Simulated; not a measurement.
# Pd4C4Se4, a composed functional: a self-consistent calculation at fixed positions

Program: an electronic-structure code (development build), plane waves with its own PAW datasets. The cell is a known structure type with other elements put in, at an estimated volume. It was generated, and needn't be a real material.

## Input

Lengths are in Å, energies in eV and positions fractional. Keys for the starting density, mixing and convergence are left out.

```yaml
crystal:
  lattice:
    - [5.618379, 0.0, 0.0]
    - [0.0, 5.618379, 0.0]
    - [0.0, 0.0, 5.618379]
  atoms:
    - { symbol: Pd, position: [0.9939, 0.9939, 0.9939] }
    - { symbol: Pd, position: [0.5061, 0.0061, 0.4939] }
    - { symbol: Pd, position: [0.4939, 0.5061, 0.0061] }
    - { symbol: Pd, position: [0.0061, 0.4939, 0.5061] }
    - { symbol: C, position: [0.61403, 0.61403, 0.61403] }
    - { symbol: C, position: [0.88597, 0.38597, 0.11403] }
    - { symbol: C, position: [0.11403, 0.88597, 0.38597] }
    - { symbol: C, position: [0.38597, 0.11403, 0.88597] }
    - { symbol: Se, position: [0.3838, 0.3838, 0.3838] }
    - { symbol: Se, position: [0.1162, 0.6162, 0.8838] }
    - { symbol: Se, position: [0.8838, 0.1162, 0.6162] }
    - { symbol: Se, position: [0.6162, 0.8838, 0.1162] }
kpoints:
  mp_grid: { grid: [3, 3, 3], shift: [0.5, 0.5, 0.5] }
magnetization:
  spin_polarized: false
scf:
  occupations: { method: cold, width: 0.0214 }
  lower_state_search: "off"
hamiltonian:
  pseudopotentials: { kind: paw }
  xc:
    exchange: { pbe: { weight: 1.0, kappa: 0.798, mu: 0.2429 } }
    correlation: { pbe: { weight: 1.0, beta: 0.0888 } }
basis:
  ecutwfc: 420
```

## Result

- Free energy: -50827.1892 eV per cell, -4235.5991 eV per atom (its zero depends on the PAW datasets)
- Energy extrapolated to zero smearing: -50827.1892 eV per cell
- Valence electrons: 152
- k-points at the start of the run: 4
- Spin: not polarised

Electrons near each atom are the smooth valence density's integral over a sphere (radii in Å: Pd 1.40, C 1.06, Se 1.40). The spheres may overlap, only waves up to 11 Å⁻¹ are summed, and the values aren't ionic charges.

| Atom | Electrons |
|---|---|
| Pd 1 | 17.66 |
| Pd 2 | 17.66 |
| Pd 3 | 17.66 |
| Pd 4 | 17.66 |
| C 5 | 3.28 |
| C 6 | 3.28 |
| C 7 | 3.28 |
| C 8 | 3.28 |
| Se 9 | 15.38 |
| Se 10 | 15.38 |
| Se 11 | 15.38 |
| Se 12 | 15.38 |

Long-wave Fourier components of the smooth valence density, as its integral over the cell times exp(-iG·r), in electrons:

| h k l | d, Å | Re | Im |
|---|---|---|---|
| 0 1 1 | 3.973 | 0.00 | 21.3 |
| 0 1 -1 | 3.973 | 0.00 | 21.3 |
| 1 0 1 | 3.973 | 0.00 | 21.3 |
| 1 0 -1 | 3.973 | 0.00 | -21.3 |
| 1 1 0 | 3.973 | 0.00 | 21.3 |
| 1 -1 0 | 3.973 | 0.00 | 21.3 |
| 1 1 1 | 3.244 | 26.0 | 10.6 |
| 1 1 -1 | 3.244 | 26.0 | -10.6 |
| 1 -1 1 | 3.244 | 26.0 | -10.6 |
| 1 -1 -1 | 3.244 | 26.0 | 10.6 |
| 0 0 2 | 2.809 | 49.4 | 0.00 |
| 0 2 0 | 2.809 | 49.4 | 0.00 |
| 2 0 0 | 2.809 | 49.4 | 0.00 |
| 0 1 2 | 2.513 | 0.00 | -19.9 |

This state isn't known to be the ground state.
